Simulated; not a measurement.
# Pb4O4H2I2, PBE: a self-consistent calculation at fixed positions

Program: an electronic-structure code (development build), plane waves with its own PAW datasets. The cell matches entry 9017630 of the Crystallography Open Database, at 1.012 times its volume per atom.

## Input

Lengths are in Å, energies in eV and positions fractional. Keys for the starting density, mixing and convergence are left out.

```yaml
crystal:
  lattice:
    - [0.0, 4.113563, 0.0]
    - [6.882374, -2.056781, 0.0]
    - [3.391553, 0.0, -9.003999]
  atoms:
    - { symbol: Pb, position: [0.65087, 0.30174, 0.46014] }
    - { symbol: Pb, position: [0.34913, 0.69826, 0.53986] }
    - { symbol: Pb, position: [0.66367, 0.32734, 0.85829] }
    - { symbol: Pb, position: [0.33633, 0.67266, 0.14171] }
    - { symbol: O, position: [0.7482, 0.4964, 0.612] }
    - { symbol: O, position: [0.2518, 0.5036, 0.388] }
    - { symbol: O, position: [0.7387, 0.4774, 0.172] }
    - { symbol: O, position: [0.2613, 0.5226, 0.828] }
    - { symbol: H, position: [0.6907, 0.3814, 0.1164] }
    - { symbol: H, position: [0.3093, 0.6186, 0.8836] }
    - { symbol: I, position: [0.49248, 0.98496, 0.7671] }
    - { symbol: I, position: [0.50752, 0.01504, 0.2329] }
kpoints:
  mp_grid: { grid: [5, 3, 2], shift: [0.0, 0.5, 0.5] }
magnetization:
  spin_polarized: false
scf:
  occupations: { method: fermi_dirac }
  lower_state_search: "off"
hamiltonian:
  pseudopotentials: { kind: paw }
  xc: pbe
basis:
  ecutwfc: 420
```

## Result

- Free energy: -64952.0379 eV per cell, -5412.6698 eV per atom (its zero depends on the PAW datasets)
- Energy extrapolated to zero smearing: -64952.0379 eV per cell
- Valence electrons: 116
- k-points at the start of the run: 15
- Spin: not polarised

Electrons near each atom are the smooth valence density's integral over a sphere (radii in Å: Pb 1.40, O 0.95, H 0.66, I 1.40). The spheres may overlap, only waves up to 11 Å⁻¹ are summed, and the values aren't ionic charges.

| Atom | Electrons |
|---|---|
| Pb 1 | 11.94 |
| Pb 2 | 11.94 |
| Pb 3 | 12.01 |
| Pb 4 | 12.01 |
| O 5 | 5.62 |
| O 6 | 5.62 |
| O 7 | 5.79 |
| O 8 | 5.79 |
| H 9 | 1.02 |
| H 10 | 1.02 |
| I 11 | 15.22 |
| I 12 | 15.22 |

Long-wave Fourier components of the smooth valence density, as its integral over the cell times exp(-iG·r), in electrons:

| h k l | d, Å | Re | Im |
|---|---|---|---|
| 0 0 1 | 9.004 | -7.35 | 0.00 |
| 0 1 0 | 6.441 | -12.8 | 0.00 |
| 0 1 1 | 6.417 | 11.8 | 0.00 |
| 0 1 -1 | 4.536 | 0.71 | 0.00 |
| 0 1 2 | 4.511 | -1.53 | 0.00 |
| 0 0 2 | 4.502 | -16.2 | 0.00 |
| 1 0 0 | 3.919 | -46.6 | 0.00 |
| 1 -1 0 | 3.919 | -46.6 | 0.00 |
| 1 0 1 | 3.743 | -2.98 | 0.00 |
| 1 -1 -1 | 3.743 | -2.98 | 0.00 |
| 1 0 -1 | 3.460 | 4.99 | 0.00 |
| 1 -1 1 | 3.460 | 4.99 | 0.00 |
| 0 2 1 | 3.441 | -3.03 | 0.00 |
| 0 2 0 | 3.220 | 17.8 | 0.00 |

This state isn't known to be the ground state.
